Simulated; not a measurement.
# Ta, PBE0 with spin-orbit coupling: a self-consistent calculation at fixed positions

Program: an electronic-structure code (development build), plane waves with its own PAW datasets. The cell is a known structure type with other elements put in, at an estimated volume. It was generated, and needn't be a real material.

## Input

Lengths are in Å, energies in eV and positions fractional. Keys for the starting density, mixing and convergence are left out.

```yaml
crystal:
  lattice:
    - [-1.750017, 1.750017, 1.440877]
    - [1.750017, -1.750017, 1.440877]
    - [1.750017, 1.750017, -1.440877]
  atoms:
    - { symbol: Ta, position: [0.0, 0.0, 0.0] }
kpoints:
  mp_grid: { grid: [5, 5, 4], shift: [0, 0, 0] }
magnetization:
  noncollinear: true
  spin_orbit: true
scf:
  occupations: { method: fermi_dirac }
hamiltonian:
  pseudopotentials: { kind: paw_fr }
  xc: pbe0
basis:
  ecutwfc: 420
```

## Result

The hybrid ran on the mesh above. Its free energy and density were then corrected to a 8×8×7 mesh, by adding the change that a PBE run showed between the two meshes.

- Free energy: -9935.1762 eV per cell, -9935.1762 eV per atom (its zero depends on the PAW datasets)
- Valence electrons: 13
- k-points at the start of the run: 33
- Spin: spinor wavefunctions, with every site's spin moment under 0.01 μB

Electrons near each atom are the smooth valence density's integral over a sphere (radii in Å: Ta 1.40). The spheres may overlap, only waves up to 11 Å⁻¹ are summed, and the values aren't ionic charges.

| Atom | Electrons |
|---|---|
| Ta 1 | 11.40 |

Long-wave Fourier components of the smooth valence density, as its integral over the cell times exp(-iG·r), in electrons:

| h k l | d, Å | Re | Im |
|---|---|---|---|
| 1 -1 0 | 2.475 | 4.99 | 0.00 |
| 0 0 1 | 2.475 | 5.00 | 0.00 |
| 0 1 0 | 2.225 | 4.16 | 0.00 |
| 0 1 -1 | 2.225 | 4.16 | 0.00 |
| 1 0 0 | 2.225 | 4.16 | 0.00 |
| 1 0 -1 | 2.225 | 4.16 | 0.00 |
| 1 -1 -1 | 1.750 | 2.50 | 0.00 |
| 1 -1 1 | 1.750 | 2.50 | 0.00 |
| 1 1 -1 | 1.441 | 1.37 | 0.00 |
| 0 1 1 | 1.375 | 1.11 | 0.00 |
| 0 1 -2 | 1.375 | 1.12 | 0.00 |
| 1 0 -2 | 1.375 | 1.12 | 0.00 |
| 1 -2 0 | 1.375 | 1.11 | 0.00 |
| 1 -2 1 | 1.375 | 1.12 | 0.00 |

This state isn't known to be the ground state.
